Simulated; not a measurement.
# Dy3Pb3Au3, PBE: a self-consistent calculation at fixed positions

Program: an electronic-structure code (development build), plane waves with its own PAW datasets. The cell is a slab in vacuum. It was generated, and needn't be a real material.

## Input

Lengths are in Å, energies in eV and positions fractional. Keys for the starting density, mixing and convergence are left out.

```yaml
crystal:
  lattice:
    - [8.024661, 0.0, 0.0]
    - [4.111772, 6.985183, 0.0]
    - [0.0, 0.0, 19.32621348]
  atoms:
    - { symbol: Dy, position: [0.585431, 0.423943, 0.55136399], spin: 5.0 }
    - { symbol: Dy, position: [0.41338, 0.020748, 0.56018286], spin: 5.0 }
    - { symbol: Dy, position: [0.005478, 0.579041, 0.55207474], spin: 5.0 }
    - { symbol: Pb, position: [0.256324, 0.756963, 0.45275148] }
    - { symbol: Pb, position: [0.754339, 0.013524, 0.43981714] }
    - { symbol: Pb, position: [0.00262, 0.231925, 0.44881126] }
    - { symbol: Au, position: [0.347959, 0.335901, 0.44042679] }
    - { symbol: Au, position: [0.665475, 0.672413, 0.44278448] }
    - { symbol: Au, position: [0.016116, 0.980942, 0.55183134] }
kpoints:
  mp_grid: { grid: [3, 3, 1], shift: [0.0, 0.0, 0.0] }
magnetization:
  spin_polarized: true
scf:
  occupations: { method: fermi_dirac }
hamiltonian:
  pseudopotentials: { kind: paw }
  xc: pbe
efield:
  axis: 3
  dipole_correction: true
  amplitude: -0.02
basis:
  ecutwfc: 420
```

## Result

- Free energy: -106982.1012 eV per cell, -11886.9001 eV per atom (its zero depends on the PAW datasets)
- Energy extrapolated to zero smearing: -106981.8187 eV per cell
- Valence electrons: 159
- k-points at the start of the run: 5
- Spin: collinear
- Total spin moment of the cell: about 14.1 μB

Electrons near each atom are the smooth valence density's integral over a sphere (radii in Å: Dy 1.40, Pb 1.40, Au 1.40). The spheres may overlap, only waves up to 11 Å⁻¹ are summed, and the values aren't ionic charges. The spin moments are the program's own, from other spheres that don't overlap.

| Atom | Electrons | Spin moment, μB |
|---|---|---|
| Dy 1 | 17.70 | 4.48 |
| Dy 2 | 17.67 | 4.47 |
| Dy 3 | 17.68 | 4.49 |
| Pb 4 | 12.05 | 0.00 |
| Pb 5 | 11.97 | 0.01 |
| Pb 6 | 12.00 | 0.00 |
| Au 7 | 17.74 | 0.00 |
| Au 8 | 17.73 | 0.00 |
| Au 9 | 17.85 | 0.00 |

Long-wave Fourier components of the smooth valence density, as the integral over the cell of the density times exp(-iG·r), in electrons:

| h k l | d, Å | Re | Im |
|---|---|---|---|
| 0 0 1 | 19.326 | -147 | -1.15 |
| 0 0 2 | 9.663 | 116 | 1.73 |
| 1 1 0 | 7.001 | 2.14 | 1.20 |
| 0 1 0 | 6.985 | 0.45 | -0.49 |
| 1 0 0 | 6.915 | -2.15 | -1.91 |
| 1 1 1 | 6.582 | -1.66 | 0.70 |
| 1 1 -1 | 6.582 | -3.41 | -2.51 |
| 0 1 1 | 6.569 | -0.69 | 3.28 |
| 0 1 -1 | 6.569 | 0.55 | -2.79 |
| 1 0 1 | 6.511 | 3.79 | 5.55 |
| 1 0 -1 | 6.511 | -0.64 | -1.83 |
| 0 0 3 | 6.442 | -71.8 | -1.20 |
| 1 1 2 | 5.669 | 2.29 | -2.89 |
| 1 1 -2 | 5.669 | 4.87 | 3.17 |

This state isn't known to be the ground state. An open f shell has many self-consistent states, and a run often ends in a higher one.
